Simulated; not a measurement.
# Ga8Cd4S15Se, r2SCAN: a self-consistent calculation at fixed positions

Program: an electronic-structure code (development build), plane waves with its own PAW datasets. The cell is a crystal's, with a point defect. It was generated, and needn't be a real material.

## Input

Lengths are in Å, energies in eV and positions fractional. Keys for the starting density, mixing and convergence are left out.

```yaml
crystal:
  lattice:
    - [2.950495, 8.392345, 5.266603]
    - [8.555482, -2.60413, 5.109434]
    - [2.81423, 2.683999, -5.002796]
  atoms:
    - { symbol: Ga, position: [0.246941, 0.126379, 0.34982] }
    - { symbol: Ga, position: [0.253785, 0.619077, 0.847075] }
    - { symbol: Ga, position: [0.758364, 0.354797, 0.127742] }
    - { symbol: Ga, position: [0.731298, 0.897162, 0.633124] }
    - { symbol: Ga, position: [0.381761, 0.419636, 0.328512] }
    - { symbol: Ga, position: [0.373457, 0.931379, 0.793644] }
    - { symbol: Ga, position: [0.903449, 0.209265, 0.54091] }
    - { symbol: Ga, position: [0.840426, 0.687372, 0.043887] }
    - { symbol: Cd, position: [0.985435, 0.02407, 0.988212] }
    - { symbol: Cd, position: [0.000572, 0.483819, 0.499115] }
    - { symbol: Cd, position: [0.492338, 0.251184, 0.762783] }
    - { symbol: Cd, position: [0.535542, 0.739893, 0.212674] }
    - { symbol: S, position: [0.211952, 0.103697, 0.058542] }
    - { symbol: S, position: [0.167113, 0.624736, 0.524929] }
    - { symbol: S, position: [0.717658, 0.371875, 0.771749] }
    - { symbol: S, position: [0.733416, 0.845461, 0.247205] }
    - { symbol: Se, position: [0.287955, 0.418716, 0.97634] }
    - { symbol: S, position: [0.267957, 0.940803, 0.478171] }
    - { symbol: S, position: [0.799374, 0.165119, 0.269781] }
    - { symbol: S, position: [0.799825, 0.640974, 0.778976] }
    - { symbol: S, position: [0.472261, 0.207005, 0.379683] }
    - { symbol: S, position: [0.425726, 0.71751, 0.931159] }
    - { symbol: S, position: [0.963123, 0.465601, 0.132074] }
    - { symbol: S, position: [0.926458, 0.975944, 0.627403] }
    - { symbol: S, position: [0.07346, 0.256155, 0.641868] }
    - { symbol: S, position: [0.058056, 0.753801, 0.15074] }
    - { symbol: S, position: [0.565693, 0.027324, 0.88144] }
    - { symbol: S, position: [0.574103, 0.519654, 0.363339] }
kpoints:
  mp_grid: { grid: [2, 2, 3], shift: [0.0, 0.5, 0.5] }
magnetization:
  spin_polarized: false
scf:
  occupations: { method: fermi_dirac }
  lower_state_search: "off"
hamiltonian:
  pseudopotentials: { kind: paw }
  xc: r2scan
basis:
  ecutwfc: 500
```

## Result

- Free energy: -82471.8194 eV per cell, -2945.4221 eV per atom (its zero depends on the PAW datasets)
- Energy extrapolated to zero smearing: -82471.8189 eV per cell
- Valence electrons: 290
- k-points at the start of the run: 6
- Spin: not polarised

Electrons near each atom are the smooth valence density's integral over a sphere (radii in Å: Ga 1.40, Cd 1.40, S 1.32, Se 1.40). The spheres may overlap, only waves up to 11 Å⁻¹ are summed, and the values aren't ionic charges.

| Atom | Electrons |
|---|---|
| Ga 1 | 12.72 |
| Ga 2 | 12.16 |
| Ga 3 | 12.08 |
| Ga 4 | 11.94 |
| Ga 5 | 11.98 |
| Ga 6 | 11.92 |
| Ga 7 | 12.50 |
| Ga 8 | 13.30 |
| Cd 9 | 18.65 |
| Cd 10 | 18.80 |
| Cd 11 | 18.82 |
| Cd 12 | 18.87 |
| S 13 | 5.69 |
| S 14 | 5.23 |
| S 15 | 5.28 |
| S 16 | 5.63 |
| Se 17 | 15.21 |
| S 18 | 5.38 |
| S 19 | 5.52 |
| S 20 | 5.82 |
| S 21 | 5.36 |
| S 22 | 5.50 |
| S 23 | 5.31 |
| S 24 | 5.34 |
| S 25 | 5.49 |
| S 26 | 5.16 |
| S 27 | 5.36 |
| S 28 | 5.30 |

Long-wave Fourier components of the smooth valence density, as the integral over the cell of the density times exp(-iG·r), in electrons:

| h k l | d, Å | Re | Im |
|---|---|---|---|
| 1 0 0 | 9.850 | 0.39 | -3.40 |
| 0 1 0 | 9.753 | -9.74 | -14.2 |
| 1 1 0 | 8.263 | -9.11 | 2.66 |
| 0 0 1 | 6.244 | 14.6 | 1.10 |
| 1 -1 0 | 6.086 | 10.9 | 12.9 |
| 0 1 -1 | 5.676 | -6.12 | 4.55 |
| 1 0 1 | 5.560 | -3.65 | -3.51 |
| 1 1 -1 | 5.079 | 48.3 | 3.96 |
| 2 1 0 | 5.038 | 17.9 | -10.3 |
| 1 0 -1 | 5.028 | -17.0 | -1.60 |
| 1 2 0 | 4.999 | 25.3 | -48.5 |
| 2 0 0 | 4.925 | 8.82 | 39.2 |
| 0 1 1 | 4.921 | 9.64 | 38.4 |
| 1 1 1 | 4.890 | -10.3 | 7.36 |

This state isn't known to be the ground state.
